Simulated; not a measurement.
# ThF6Rb2, Hartree-Fock: a self-consistent calculation at fixed positions

Program: an electronic-structure code (development build), plane waves with its own PAW datasets. The cell is a known structure type with other elements put in, at an estimated volume. It was generated, and needn't be a real material.

## Input

Lengths are in Å, energies in eV and positions fractional. Keys for the starting density, mixing and convergence are left out.

```yaml
crystal:
  lattice:
    - [6.323077, 0.0, 0.0]
    - [-3.161538, 5.475945, 0.0]
    - [0.0, 0.0, 4.963419]
  atoms:
    - { symbol: Th, position: [0.0, 0.0, 0.0] }
    - { symbol: F, position: [0.167, 0.833, 0.206] }
    - { symbol: F, position: [0.167, 0.334, 0.206] }
    - { symbol: F, position: [0.666, 0.833, 0.206] }
    - { symbol: F, position: [0.833, 0.167, 0.794] }
    - { symbol: F, position: [0.334, 0.167, 0.794] }
    - { symbol: F, position: [0.833, 0.666, 0.794] }
    - { symbol: Rb, position: [0.3333, 0.6667, 0.691] }
    - { symbol: Rb, position: [0.6667, 0.3333, 0.309] }
kpoints:
  mp_grid: { grid: [2, 2, 3], shift: [0, 0, 0] }
magnetization:
  spin_polarized: false
scf:
  occupations: { method: fermi_dirac, width: 0.0686 }
hamiltonian:
  pseudopotentials: { kind: paw }
  xc: hf
basis:
  ecutwfc: 420
```

## Result

The hybrid ran on the mesh above. Its free energy and density were then corrected to a 4×4×4 mesh, by adding the change that a PBE run showed between the two meshes.

- Free energy: -24344.7407 eV per cell, -2704.9712 eV per atom (its zero depends on the PAW datasets)
- Valence electrons: 72
- k-points at the start of the run: 6
- Spin: not polarised

Electrons near each atom are the smooth valence density's integral over a sphere (radii in Å: Th 1.40, F 0.96, Rb 1.40). The spheres may overlap, only waves up to 11 Å⁻¹ are summed, and the values aren't ionic charges.

| Atom | Electrons |
|---|---|
| Th 1 | 8.96 |
| F 2 | 6.90 |
| F 3 | 6.90 |
| F 4 | 6.90 |
| F 5 | 6.90 |
| F 6 | 6.90 |
| F 7 | 6.90 |
| Rb 8 | 7.44 |
| Rb 9 | 7.44 |

Long-wave Fourier components of the smooth valence density, as the integral over the cell of the density times exp(-iG·r), in electrons:

| h k l | d, Å | Re | Im |
|---|---|---|---|
| 0 1 0 | 5.476 | 7.67 | 0.00 |
| 1 0 0 | 5.476 | 7.67 | 0.00 |
| 1 -1 0 | 5.476 | 7.67 | 0.00 |
| 0 0 1 | 4.963 | 13.6 | 0.00 |
| 0 1 1 | 3.678 | 10.9 | 0.00 |
| 0 1 -1 | 3.678 | 6.97 | 0.00 |
| 1 0 1 | 3.678 | 6.97 | 0.00 |
| 1 0 -1 | 3.678 | 10.9 | 0.00 |
| 1 -1 1 | 3.678 | 10.9 | 0.00 |
| 1 -1 -1 | 3.678 | 6.97 | 0.00 |
| 1 1 0 | 3.162 | 1.59 | 0.00 |
| 1 -2 0 | 3.162 | 1.59 | 0.00 |
| 2 -1 0 | 3.162 | 1.59 | 0.00 |
| 0 2 0 | 2.738 | -16.5 | 0.00 |

This state isn't known to be the ground state.
